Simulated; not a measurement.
# Cs2Pt4S4, a composed functional: a self-consistent calculation at fixed positions

Program: an electronic-structure code (development build), plane waves with its own PAW datasets. The cell is a known structure type with other elements put in, at an estimated volume. It was generated, and needn't be a real material.

## Input

Lengths are in Å, energies in eV and positions fractional. Keys for the starting density, mixing and convergence are left out.

```yaml
crystal:
  lattice:
    - [0.0, 6.381089, 0.0]
    - [6.381089, 0.0, 0.0]
    - [3.190545, 3.190545, -6.384964]
  atoms:
    - { symbol: Cs, position: [0.375, 0.625, 0.75] }
    - { symbol: Cs, position: [0.625, 0.375, 0.25] }
    - { symbol: Pt, position: [0.0, 0.5, 0.5] }
    - { symbol: Pt, position: [0.5, 0.0, 0.0] }
    - { symbol: Pt, position: [0.0, 0.0, 0.5] }
    - { symbol: Pt, position: [0.0, 0.0, 0.0] }
    - { symbol: S, position: [0.1303, 0.3803, 0.2394] }
    - { symbol: S, position: [0.3803, 0.1303, 0.7394] }
    - { symbol: S, position: [0.8697, 0.6197, 0.7606] }
    - { symbol: S, position: [0.6197, 0.8697, 0.2606] }
kpoints:
  mp_grid: { grid: [3, 3, 3], shift: [0.0, 0.0, 0.5] }
magnetization:
  spin_polarized: false
scf:
  occupations: { method: gaussian, width: 0.0108 }
  lower_state_search: "off"
hamiltonian:
  pseudopotentials: { kind: paw }
  xc:
    exchange: { pbe: { weight: 1.0, kappa: 0.675, mu: 0.2785 } }
    correlation: pbe
basis:
  ecutwfc: 420
```

## Result

- Free energy: -65510.2546 eV per cell, -6551.0255 eV per atom (its zero depends on the PAW datasets)
- Energy extrapolated to zero smearing: -65510.2524 eV per cell
- Valence electrons: 114
- k-points at the start of the run: 6
- Spin: not polarised

Electrons near each atom are the smooth valence density's integral over a sphere (radii in Å: Cs 1.40, Pt 1.40, S 1.32). The spheres may overlap, only waves up to 11 Å⁻¹ are summed, and the values aren't ionic charges.

| Atom | Electrons |
|---|---|
| Cs 1 | 6.76 |
| Cs 2 | 6.76 |
| Pt 3 | 16.84 |
| Pt 4 | 16.84 |
| Pt 5 | 16.84 |
| Pt 6 | 16.84 |
| S 7 | 5.45 |
| S 8 | 5.45 |
| S 9 | 5.45 |
| S 10 | 5.45 |

Long-wave Fourier components of the smooth valence density, as its integral over the cell times exp(-iG·r), in electrons:

| h k l | d, Å | Re | Im |
|---|---|---|---|
| 0 1 0 | 5.708 | 21.4 | 0.00 |
| 1 0 0 | 5.708 | 21.4 | 0.00 |
| 0 1 1 | 5.708 | 21.4 | 0.00 |
| 1 0 1 | 5.708 | -21.4 | 0.00 |
| 1 1 0 | 3.685 | -5.23 | 0.00 |
| 1 1 2 | 3.685 | 5.23 | 0.00 |
| 1 -1 1 | 3.685 | 5.23 | 0.00 |
| 1 -1 -1 | 3.685 | -5.23 | 0.00 |
| 0 1 2 | 3.541 | 29.3 | 0.00 |
| 0 1 -1 | 3.541 | 29.3 | 0.00 |
| 1 0 2 | 3.541 | 29.3 | 0.00 |
| 1 0 -1 | 3.541 | -29.3 | 0.00 |
| 0 0 2 | 3.192 | 27.4 | 0.00 |
| 0 2 1 | 3.191 | 18.0 | 0.00 |

This state isn't known to be the ground state.
